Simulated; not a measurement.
# Hf8Ge8Te7, r2SCAN: a self-consistent calculation at fixed positions

Program: an electronic-structure code (development build), plane waves with its own PAW datasets. The cell is a crystal's, with a point defect. It was generated, and needn't be a real material.

## Input

Lengths are in Å, energies in eV and positions fractional. Keys for the starting density, mixing and convergence are left out.

```yaml
crystal:
  lattice:
    - [7.368941, 0.02283, -0.017009]
    - [0.02283, 7.385767, -0.029316]
    - [3.661923, -0.027447, 9.65706]
  atoms:
    - { symbol: Hf, position: [0.393218, 0.22503, 0.19233] }
    - { symbol: Hf, position: [0.351242, 0.719911, 0.219887] }
    - { symbol: Hf, position: [0.892821, 0.246994, 0.236495] }
    - { symbol: Hf, position: [0.879497, 0.745593, 0.219394] }
    - { symbol: Hf, position: [0.335954, 0.002441, 0.808479] }
    - { symbol: Hf, position: [0.349285, 0.517929, 0.795287] }
    - { symbol: Hf, position: [0.861906, 0.994639, 0.797674] }
    - { symbol: Hf, position: [0.892563, 0.504691, 0.805869] }
    - { symbol: Ge, position: [0.965694, 0.986204, 0.039705] }
    - { symbol: Ge, position: [0.01646, 0.499741, 0.00327] }
    - { symbol: Ge, position: [0.517933, 0.985228, 0.983249] }
    - { symbol: Ge, position: [0.523624, 0.492821, 0.014409] }
    - { symbol: Ge, position: [0.2941, 0.23437, 0.981583] }
    - { symbol: Ge, position: [0.243092, 0.779397, 0.991857] }
    - { symbol: Ge, position: [0.700941, 0.266023, 0.004909] }
    - { symbol: Ge, position: [0.693642, 0.749679, 0.042633] }
    - { symbol: Te, position: [0.178278, 0.250084, 0.657246] }
    - { symbol: Te, position: [0.678199, 0.25063, 0.649246] }
    - { symbol: Te, position: [0.695576, 0.739313, 0.632256] }
    - { symbol: Te, position: [0.073059, 0.004873, 0.354387] }
    - { symbol: Te, position: [0.087521, 0.482639, 0.344944] }
    - { symbol: Te, position: [0.518238, 0.975275, 0.388377] }
    - { symbol: Te, position: [0.57183, 0.468491, 0.346934] }
kpoints:
  mp_grid: { grid: [3, 3, 2], shift: [0.5, 0.0, 0.0] }
magnetization:
  spin_polarized: false
scf:
  occupations: { method: fermi_dirac, width: 0.0655 }
  lower_state_search: "off"
hamiltonian:
  pseudopotentials: { kind: paw }
  xc: r2scan
basis:
  ecutwfc: 500
```

## Result

- Free energy: -209258.1897 eV per cell, -9098.1822 eV per atom (its zero depends on the PAW datasets)
- Energy extrapolated to zero smearing: -209258.1363 eV per cell
- Valence electrons: 432
- k-points at the start of the run: 10
- Spin: not polarised

Electrons near each atom are the smooth valence density's integral over a sphere (radii in Å: Hf 1.40, Ge 1.40, Te 1.40). The spheres may overlap, only waves up to 11 Å⁻¹ are summed, and the values aren't ionic charges.

| Atom | Electrons |
|---|---|
| Hf 1 | 24.29 |
| Hf 2 | 24.14 |
| Hf 3 | 23.99 |
| Hf 4 | 24.04 |
| Hf 5 | 24.19 |
| Hf 6 | 23.92 |
| Hf 7 | 23.84 |
| Hf 8 | 23.95 |
| Ge 9 | 13.32 |
| Ge 10 | 13.30 |
| Ge 11 | 13.63 |
| Ge 12 | 13.72 |
| Ge 13 | 13.48 |
| Ge 14 | 13.49 |
| Ge 15 | 13.67 |
| Ge 16 | 13.46 |
| Te 17 | 14.28 |
| Te 18 | 14.17 |
| Te 19 | 14.15 |
| Te 20 | 14.32 |
| Te 21 | 14.41 |
| Te 22 | 14.15 |
| Te 23 | 14.27 |

Long-wave Fourier components of the smooth valence density, as the integral over the cell of the density times exp(-iG·r), in electrons:

| h k l | d, Å | Re | Im |
|---|---|---|---|
| 0 0 1 | 9.665 | 93.0 | -18.4 |
| 0 1 0 | 7.386 | 0.60 | -11.8 |
| 1 0 0 | 6.896 | -7.45 | 1.92 |
| 1 0 1 | 6.875 | -9.99 | -13.0 |
| 0 1 -1 | 5.891 | -10.7 | 5.41 |
| 0 1 1 | 5.846 | 10.9 | 11.1 |
| 1 1 0 | 5.062 | -11.2 | -1.33 |
| 1 1 1 | 5.040 | 5.19 | -4.47 |
| 1 -1 1 | 5.025 | -13.1 | -10.3 |
| 1 -1 0 | 5.019 | 6.40 | -3.04 |
| 1 0 -1 | 4.862 | -2.79 | -5.87 |
| 1 0 2 | 4.840 | -3.13 | 17.4 |
| 0 0 2 | 4.833 | -76.0 | 21.8 |
| 1 1 -1 | 4.080 | 2.53 | 26.4 |

This state isn't known to be the ground state.
